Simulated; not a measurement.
# LuSb, r2SCAN: a self-consistent calculation at fixed positions

Program: an electronic-structure code (development build), plane waves with its own PAW datasets. The cell is a known structure type with other elements put in, at an estimated volume. It was generated, and needn't be a real material.

## Input

Lengths are in Å, energies in eV and positions fractional. Keys for the starting density, mixing and convergence are left out.

```yaml
crystal:
  lattice:
    - [0.0, 3.011814, 3.011814]
    - [3.011814, 0.0, 3.011814]
    - [3.011814, 3.011814, 0.0]
  atoms:
    - { symbol: Lu, position: [0.5, 0.5, 0.5] }
    - { symbol: Sb, position: [0.0, 0.0, 0.0] }
kpoints:
  mp_grid: { grid: [5, 5, 5], shift: [0.0, 0.0, 0.0] }
magnetization:
  spin_polarized: false
scf:
  occupations: { method: fermi_dirac }
  lower_state_search: "off"
hamiltonian:
  pseudopotentials: { kind: paw }
  xc: r2scan
basis:
  ecutwfc: 500
```

## Result

- Free energy: -21245.2531 eV per cell, -10622.6266 eV per atom (its zero depends on the PAW datasets)
- Energy extrapolated to zero smearing: -21245.2480 eV per cell
- Valence electrons: 40
- k-points at the start of the run: 10
- Spin: not polarised

Electrons near each atom are the smooth valence density's integral over a sphere (radii in Å: Lu 1.40, Sb 1.40). The spheres may overlap, only waves up to 11 Å⁻¹ are summed, and the values aren't ionic charges.

| Atom | Electrons |
|---|---|
| Lu 1 | 22.81 |
| Sb 2 | 13.40 |

Long-wave Fourier components of the smooth valence density, as its integral over the cell times exp(-iG·r), in electrons:

| h k l | d, Å | Re | Im |
|---|---|---|---|
| 1 1 1 | 3.478 | -8.48 | 0.00 |
| 0 0 1 | 3.478 | -8.48 | 0.00 |
| 0 1 0 | 3.478 | -8.48 | 0.00 |
| 1 0 0 | 3.478 | -8.48 | 0.00 |
| 0 1 1 | 3.012 | 26.1 | 0.00 |
| 1 0 1 | 3.012 | 26.1 | 0.00 |
| 1 1 0 | 3.012 | 26.1 | 0.00 |
| 1 1 2 | 2.130 | 19.6 | 0.00 |
| 1 2 1 | 2.130 | 19.6 | 0.00 |
| 1 -1 0 | 2.130 | 19.6 | 0.00 |
| 2 1 1 | 2.130 | 19.6 | 0.00 |
| 0 1 -1 | 2.130 | 19.6 | 0.00 |
| 1 0 -1 | 2.130 | 19.6 | 0.00 |
| 2 2 1 | 1.816 | -6.24 | 0.00 |

This state isn't known to be the ground state.
